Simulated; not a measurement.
# Nd2Fe2Si4, PBE: a self-consistent calculation at fixed positions

Program: an electronic-structure code (development build), plane waves with its own PAW datasets. The cell is a known structure type with other elements put in, then strained and with its atoms displaced. It was generated, and needn't be a real material.

## Input

Lengths are in Å, energies in eV and positions fractional. Keys for the starting density, mixing and convergence are left out.

```yaml
crystal:
  lattice:
    - [4.068088, 0.093597, -0.076934]
    - [1.839687, -7.823118, 0.074668]
    - [0.075303, 0.053328, -4.035666]
  atoms:
    - { symbol: Nd, position: [0.099257, 0.779895, 0.769088] }
    - { symbol: Nd, position: [0.900397, 0.206801, 0.256335] }
    - { symbol: Fe, position: [0.749671, 0.503249, 0.737336] }
    - { symbol: Fe, position: [0.25918, 0.500014, 0.238957] }
    - { symbol: Si, position: [0.45583, 0.063883, 0.739563] }
    - { symbol: Si, position: [0.544591, 0.92275, 0.255747] }
    - { symbol: Si, position: [0.330154, 0.369605, 0.752231] }
    - { symbol: Si, position: [0.678938, 0.636297, 0.242784] }
kpoints:
  mp_grid: { grid: [5, 3, 5], shift: [0.5, 0.5, 0.0] }
magnetization:
  spin_polarized: false
scf:
  occupations: { method: fermi_dirac, width: 0.0304 }
  lower_state_search: "off"
hamiltonian:
  pseudopotentials: { kind: paw }
  xc: pbe
basis:
  ecutwfc: 420
```

## Result

- Free energy: -26167.6788 eV per cell, -3270.9599 eV per atom (its zero depends on the PAW datasets)
- Energy extrapolated to zero smearing: -26167.6248 eV per cell
- Valence electrons: 76
- k-points at the start of the run: 38
- Spin: not polarised

Electrons near each atom are the smooth valence density's integral over a sphere (radii in Å: Nd 1.40, Fe 1.40, Si 1.40). The spheres may overlap, only waves up to 11 Å⁻¹ are summed, and the values aren't ionic charges.

| Atom | Electrons |
|---|---|
| Nd 1 | 11.67 |
| Nd 2 | 11.62 |
| Fe 3 | 16.24 |
| Fe 4 | 16.24 |
| Si 5 | 3.71 |
| Si 6 | 3.80 |
| Si 7 | 4.00 |
| Si 8 | 4.08 |

Long-wave Fourier components of the smooth valence density, as the integral over the cell of the density times exp(-iG·r), in electrons:

| h k l | d, Å | Re | Im |
|---|---|---|---|
| 0 1 0 | 7.861 | -23.2 | 0.89 |
| 0 0 1 | 4.032 | 0.49 | -0.07 |
| 1 0 0 | 3.979 | 7.90 | 0.10 |
| 0 2 0 | 3.931 | 12.6 | -1.62 |
| 1 1 0 | 3.889 | 8.46 | 0.46 |
| 0 1 -1 | 3.627 | 11.9 | 1.96 |
| 0 1 1 | 3.550 | -11.8 | 0.66 |
| 1 -1 0 | 3.286 | -3.97 | 0.28 |
| 1 2 0 | 3.140 | -6.33 | -0.87 |
| 1 0 1 | 2.894 | -12.5 | -1.67 |
| 0 2 -1 | 2.852 | 4.65 | 0.65 |
| 1 1 1 | 2.840 | 12.8 | 1.17 |
| 0 2 1 | 2.779 | -5.73 | 0.19 |
| 1 0 -1 | 2.774 | 13.5 | -2.72 |

This state isn't known to be the ground state. Spin polarisation was switched off, and a magnetic state may lie much lower.
